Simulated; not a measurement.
# DySi2, PBE: a self-consistent calculation at fixed positions

Program: an electronic-structure code (development build), plane waves with its own PAW datasets. The cell is a known structure type with other elements put in, then strained and with its atoms displaced. It was generated, and needn't be a real material.

## Input

Lengths are in Å, energies in eV and positions fractional. Keys for the starting density, mixing and convergence are left out.

```yaml
crystal:
  lattice:
    - [1.803983, 3.264654, -0.028641]
    - [-1.78678, 3.254722, -0.007053]
    - [-0.025212, -0.024067, 4.264723]
  atoms:
    - { symbol: Dy, position: [0.01632, 0.979109, 0.004822], spin: 5.0 }
    - { symbol: Si, position: [0.330657, 0.332256, 0.501184] }
    - { symbol: Si, position: [0.662139, 0.657429, 0.507206] }
kpoints:
  mp_grid: { grid: [6, 6, 4], shift: [0.0, 0.5, 0.5] }
magnetization:
  spin_polarized: true
scf:
  occupations: { method: fermi_dirac, width: 0.0123 }
hamiltonian:
  pseudopotentials: { kind: paw }
  xc: pbe
basis:
  ecutwfc: 420
```

## Result

- Free energy: -11877.6069 eV per cell, -3959.2023 eV per atom (its zero depends on the PAW datasets)
- Energy extrapolated to zero smearing: -11877.6055 eV per cell
- Valence electrons: 28
- k-points at the start of the run: 72
- Spin: collinear
- Total spin moment of the cell: about 4.4 μB

Electrons near each atom are the smooth valence density's integral over a sphere (radii in Å: Dy 1.40, Si 1.40). The spheres may overlap, only waves up to 11 Å⁻¹ are summed, and the values aren't ionic charges. The spin moments are the program's own, from other spheres that don't overlap.

| Atom | Electrons | Spin moment, μB |
|---|---|---|
| Dy 1 | 18.01 | 4.55 |
| Si 2 | 4.21 | -0.02 |
| Si 3 | 4.21 | -0.02 |

Long-wave Fourier components of the smooth valence density, as the integral over the cell of the density times exp(-iG·r), in electrons:

| h k l | d, Å | Re | Im |
|---|---|---|---|
| 0 0 1 | 4.264 | 11.1 | -0.35 |
| 1 1 0 | 3.260 | 12.0 | 0.31 |
| 1 0 0 | 3.152 | 11.7 | -1.37 |
| 0 1 0 | 3.138 | 11.5 | 1.67 |
| 1 1 -1 | 2.604 | 11.9 | 0.72 |
| 1 1 1 | 2.576 | 11.8 | 0.00 |
| 1 0 -1 | 2.554 | 11.7 | -0.76 |
| 0 1 1 | 2.534 | 11.6 | 1.11 |
| 0 1 -1 | 2.521 | 11.4 | 1.80 |
| 1 0 1 | 2.516 | 11.4 | -1.44 |
| 0 0 2 | 2.132 | 9.55 | -0.57 |
| 2 1 0 | 1.863 | 7.64 | -0.59 |
| 1 2 0 | 1.855 | 7.48 | 1.22 |
| 1 -1 0 | 1.795 | 6.92 | -1.71 |

This state isn't known to be the ground state. An open f shell has many self-consistent states, and a run often ends in a higher one.
